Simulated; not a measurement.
# Eu6P8Ge, r2SCAN: a self-consistent calculation at fixed positions

Program: an electronic-structure code (development build), plane waves with its own PAW datasets. The cell is a crystal's, with a point defect. It was generated, and needn't be a real material.

## Input

Lengths are in Å, energies in eV and positions fractional. Keys for the starting density, mixing and convergence are left out.

```yaml
crystal:
  lattice:
    - [-7.353278, 0.105169, 2.93856]
    - [0.005155, 0.050408, 5.889743]
    - [-0.094661, 8.718626, 3.019917]
  atoms:
    - { symbol: Eu, position: [0.522198, 0.111366, 0.171213] }
    - { symbol: Eu, position: [0.49512, 0.879161, 0.844446] }
    - { symbol: Eu, position: [0.011696, 0.86556, 0.668107] }
    - { symbol: Eu, position: [0.028715, 0.583484, 0.361603] }
    - { symbol: P, position: [0.834613, 0.842288, 0.018589] }
    - { symbol: P, position: [0.167052, 0.670445, 0.020792] }
    - { symbol: P, position: [0.659728, 0.934996, 0.490712] }
    - { symbol: P, position: [0.360378, 0.081831, 0.507026] }
    - { symbol: P, position: [0.317555, 0.449661, 0.8385] }
    - { symbol: P, position: [0.655686, 0.603201, 0.163062] }
    - { symbol: P, position: [0.179105, 0.982936, 0.34063] }
    - { symbol: P, position: [0.816881, 0.558238, 0.651871] }
    - { symbol: Eu, position: [0.000838, 0.259264, 0.997097] }
    - { symbol: Eu, position: [0.516091, 0.507767, 0.487581] }
    - { symbol: Ge, position: [0.190063, 0.371585, 0.613504] }
kpoints:
  mp_grid: { grid: [3, 4, 2], shift: [0.0, 0.5, 0.0] }
magnetization:
  spin_polarized: false
scf:
  occupations: { method: fermi_dirac }
  lower_state_search: standard
hamiltonian:
  pseudopotentials: { kind: paw }
  xc: r2scan
basis:
  ecutwfc: 500
```

## Result

- Free energy: -63026.2054 eV per cell, -4201.7470 eV per atom (its zero depends on the PAW datasets)
- Energy extrapolated to zero smearing: -63025.8353 eV per cell
- Valence electrons: 156
- k-points at the start of the run: 12
- Spin: not polarised

Electrons near each atom are the smooth valence density's integral over a sphere (radii in Å: Eu 1.40, P 1.39, Ge 1.40). The spheres may overlap, only waves up to 11 Å⁻¹ are summed, and the values aren't ionic charges.

| Atom | Electrons |
|---|---|
| Eu 1 | 14.72 |
| Eu 2 | 14.67 |
| Eu 3 | 14.73 |
| Eu 4 | 14.82 |
| P 5 | 4.53 |
| P 6 | 4.44 |
| P 7 | 4.78 |
| P 8 | 4.84 |
| P 9 | 4.49 |
| P 10 | 4.51 |
| P 11 | 4.39 |
| P 12 | 4.61 |
| Eu 13 | 14.64 |
| Eu 14 | 14.70 |
| Ge 15 | 13.41 |

Long-wave Fourier components of the smooth valence density, as its integral over the cell times exp(-iG·r), in electrons:

| h k l | d, Å | Re | Im |
|---|---|---|---|
| 0 0 1 | 8.691 | -12.0 | 7.24 |
| 1 0 0 | 7.354 | 3.48 | -13.0 |
| 1 0 1 | 5.676 | 7.55 | 15.9 |
| 1 0 -1 | 5.554 | -10.2 | 3.00 |
| 1 1 1 | 5.248 | 0.31 | -12.6 |
| 0 1 1 | 5.230 | 13.3 | -4.89 |
| 0 1 0 | 5.207 | -4.74 | 4.57 |
| 1 1 0 | 5.176 | -24.4 | 9.05 |
| 0 0 2 | 4.345 | 13.4 | -7.78 |
| 1 1 2 | 4.024 | 24.9 | -14.5 |
| 0 1 2 | 3.993 | -32.7 | -19.1 |
| 0 1 -1 | 3.962 | 30.1 | -13.3 |
| 1 1 -1 | 3.928 | -11.8 | -19.9 |
| 1 0 2 | 3.778 | 4.17 | -5.28 |

This state isn't known to be the ground state.
